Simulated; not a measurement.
# Br4Be2SrO6GeTe, a composed functional: a self-consistent calculation at fixed positions

Program: an electronic-structure code (development build), plane waves with its own PAW datasets. The cell is a stack of two films. It was generated, and needn't be a real material.

## Input

Lengths are in Å, energies in eV and positions fractional. Keys for the starting density, mixing and convergence are left out.

```yaml
crystal:
  lattice:
    - [6.802426, -0.014686, 0.006161]
    - [-2.007472, 4.760358, 0.037935]
    - [0.008012, 0.073608, 8.995443]
  atoms:
    - { symbol: Br, position: [0.759247, 0.837911, 0.462909] }
    - { symbol: Br, position: [0.211039, 0.572619, 0.356875] }
    - { symbol: Br, position: [0.95997, 0.940671, 0.058973] }
    - { symbol: Br, position: [0.575265, 0.254663, 0.237668] }
    - { symbol: Be, position: [0.485856, 0.957633, 0.413477] }
    - { symbol: Be, position: [0.481187, 0.454838, 0.405825] }
    - { symbol: Sr, position: [0.626448, 0.806842, 0.777682] }
    - { symbol: O, position: [0.959766, 0.171394, 0.755752] }
    - { symbol: O, position: [0.05847, 0.71181, 0.662523] }
    - { symbol: O, position: [0.823568, 0.529668, 0.899965] }
    - { symbol: O, position: [0.188066, 0.894068, 0.906618] }
    - { symbol: O, position: [0.280227, 0.449697, 0.807415] }
    - { symbol: O, position: [0.435632, 0.086663, 0.657715] }
    - { symbol: Ge, position: [0.062013, 0.519237, 0.845051] }
    - { symbol: Te, position: [0.188532, 0.089174, 0.71688] }
kpoints:
  mp_grid: { grid: [3, 4, 2], shift: [0.0, 0.5, 0.5] }
magnetization:
  spin_polarized: false
scf:
  occupations: { method: fermi_dirac }
  lower_state_search: "off"
hamiltonian:
  pseudopotentials: { kind: paw }
  xc: { exchange: r2scan, correlation: pbe }
basis:
  ecutwfc: 500
```

## Result

- Free energy: -29617.7240 eV per cell, -1974.5149 eV per atom (its zero depends on the PAW datasets)
- Energy extrapolated to zero smearing: -29617.6445 eV per cell
- Valence electrons: 108
- k-points at the start of the run: 12
- Spin: not polarised

Electrons near each atom are the smooth valence density's integral over a sphere (radii in Å: Br 1.40, Be 1.31, Sr 1.40, O 0.95, Ge 1.40, Te 1.40). The spheres may overlap, only waves up to 11 Å⁻¹ are summed, and the values aren't ionic charges.

| Atom | Electrons |
|---|---|
| Br 1 | 6.22 |
| Br 2 | 6.17 |
| Br 3 | 6.08 |
| Br 4 | 6.22 |
| Be 5 | 1.98 |
| Be 6 | 2.01 |
| Sr 7 | 8.09 |
| O 8 | 5.99 |
| O 9 | 5.86 |
| O 10 | 5.74 |
| O 11 | 5.80 |
| O 12 | 6.00 |
| O 13 | 5.83 |
| Ge 14 | 15.15 |
| Te 15 | 15.73 |

Long-wave Fourier components of the smooth valence density, as its integral over the cell times exp(-iG·r), in electrons:

| h k l | d, Å | Re | Im |
|---|---|---|---|
| 0 0 1 | 8.995 | 5.16 | 45.2 |
| 1 0 0 | 6.262 | 19.9 | -16.2 |
| 1 0 1 | 5.159 | 30.2 | 19.5 |
| 1 0 -1 | 5.120 | -3.93 | -18.0 |
| 1 -1 0 | 4.795 | 0.39 | -6.17 |
| 0 1 0 | 4.755 | 3.56 | 4.92 |
| 0 0 2 | 4.497 | -28.8 | 16.6 |
| 1 -1 -1 | 4.250 | -4.58 | -4.29 |
| 0 1 1 | 4.233 | -8.66 | 4.32 |
| 1 -1 1 | 4.213 | -2.37 | -1.63 |
| 0 1 -1 | 4.176 | -7.25 | -2.74 |
| 1 0 2 | 3.667 | -0.05 | 20.5 |
| 1 0 -2 | 3.639 | -1.69 | 6.34 |
| 1 -1 -2 | 3.298 | 11.6 | 5.96 |

This state isn't known to be the ground state.
